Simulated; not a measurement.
# Pt6Tb2, PBE +U: a self-consistent calculation at fixed positions

Program: an electronic-structure code (development build), plane waves with its own PAW datasets. The cell matches entry 1523784 of the Crystallography Open Database, at 1.038 times its volume per atom.

## Input

Lengths are in Å, energies in eV and positions fractional. Keys for the starting density, mixing and convergence are left out.

```yaml
crystal:
  lattice:
    - [4.13274164, 4.13274164, 0.0]
    - [4.13274164, -4.13274164, 0.0]
    - [0.0, 0.0, 4.13274164]
  atoms:
    - { symbol: Pt, position: [0.25, 0.75, 0.5] }
    - { symbol: Pt, position: [0.75, 0.25, 0.5] }
    - { symbol: Pt, position: [0.25, 0.25, 0.5] }
    - { symbol: Pt, position: [0.75, 0.75, 0.5] }
    - { symbol: Pt, position: [0.0, 0.5, 0.0] }
    - { symbol: Pt, position: [0.5, 0.0, 0.0] }
    - { symbol: Tb, position: [0.0, 0.0, 0.0], spin: 4.2 }
    - { symbol: Tb, position: [0.5, 0.5, 0.0], spin: -4.2 }
  symmetry: { detect: false, time_reversal: true }
kpoints:
  mp_grid: { grid: [3, 3, 4], shift: [0.5, 0.5, 0.5] }
magnetization:
  spin_polarized: true
scf:
  occupations: { method: gaussian, width: 0.0146 }
hamiltonian:
  pseudopotentials: { kind: paw }
  xc: pbe
  hubbard:
    projectors: atomic
    sites: [{ species: Tb, l: f, u: 5.93, j: 0.92 }]
basis:
  ecutwfc: 420
```

## Result

- Free energy: -95032.2920 eV per cell, -11879.0365 eV per atom (its zero depends on the PAW datasets)
- Energy extrapolated to zero smearing: -95032.2914 eV per cell
- Valence electrons: 146
- k-points at the start of the run: 18
- Spin: collinear
- Total spin moment of the cell: about -0.5 μB

Electrons near each atom are the smooth valence density's integral over a sphere (radii in Å: Pt 1.40, Tb 1.40). The spheres may overlap, only waves up to 11 Å⁻¹ are summed, and the values aren't ionic charges. The spin moments are the program's own, from other spheres that don't overlap.

| Atom | Electrons | Spin moment, μB |
|---|---|---|
| Pt 1 | 16.97 | -0.08 |
| Pt 2 | 16.97 | -0.08 |
| Pt 3 | 16.97 | -0.08 |
| Pt 4 | 16.97 | -0.08 |
| Pt 5 | 16.97 | -0.09 |
| Pt 6 | 16.97 | -0.09 |
| Tb 7 | 16.94 | 6.03 |
| Tb 8 | 16.94 | -6.01 |

Long-wave Fourier components of the smooth valence density, as its integral over the cell times exp(-iG·r), in electrons:

| h k l | d, Å | Re | Im |
|---|---|---|---|
| 0 0 1 | 4.133 | 0.93 | 0.00 |
| 1 1 0 | 4.133 | 0.98 | 0.00 |
| 1 -1 0 | 4.133 | 0.98 | 0.00 |
| 0 2 0 | 2.922 | 1.32 | 0.00 |
| 1 1 1 | 2.922 | 1.34 | 0.00 |
| 1 1 -1 | 2.922 | 1.34 | 0.00 |
| 1 -1 1 | 2.922 | 1.33 | 0.00 |
| 1 -1 -1 | 2.922 | 1.33 | 0.00 |
| 2 0 0 | 2.922 | 1.32 | 0.00 |
| 0 2 1 | 2.386 | 68.7 | 0.00 |
| 0 2 -1 | 2.386 | 68.7 | 0.00 |
| 2 0 1 | 2.386 | 68.7 | 0.00 |
| 2 0 -1 | 2.386 | 68.7 | 0.00 |
| 0 0 2 | 2.066 | 56.2 | 0.00 |

This state isn't known to be the ground state. An open f shell has many self-consistent states, and a run often ends in a higher one.
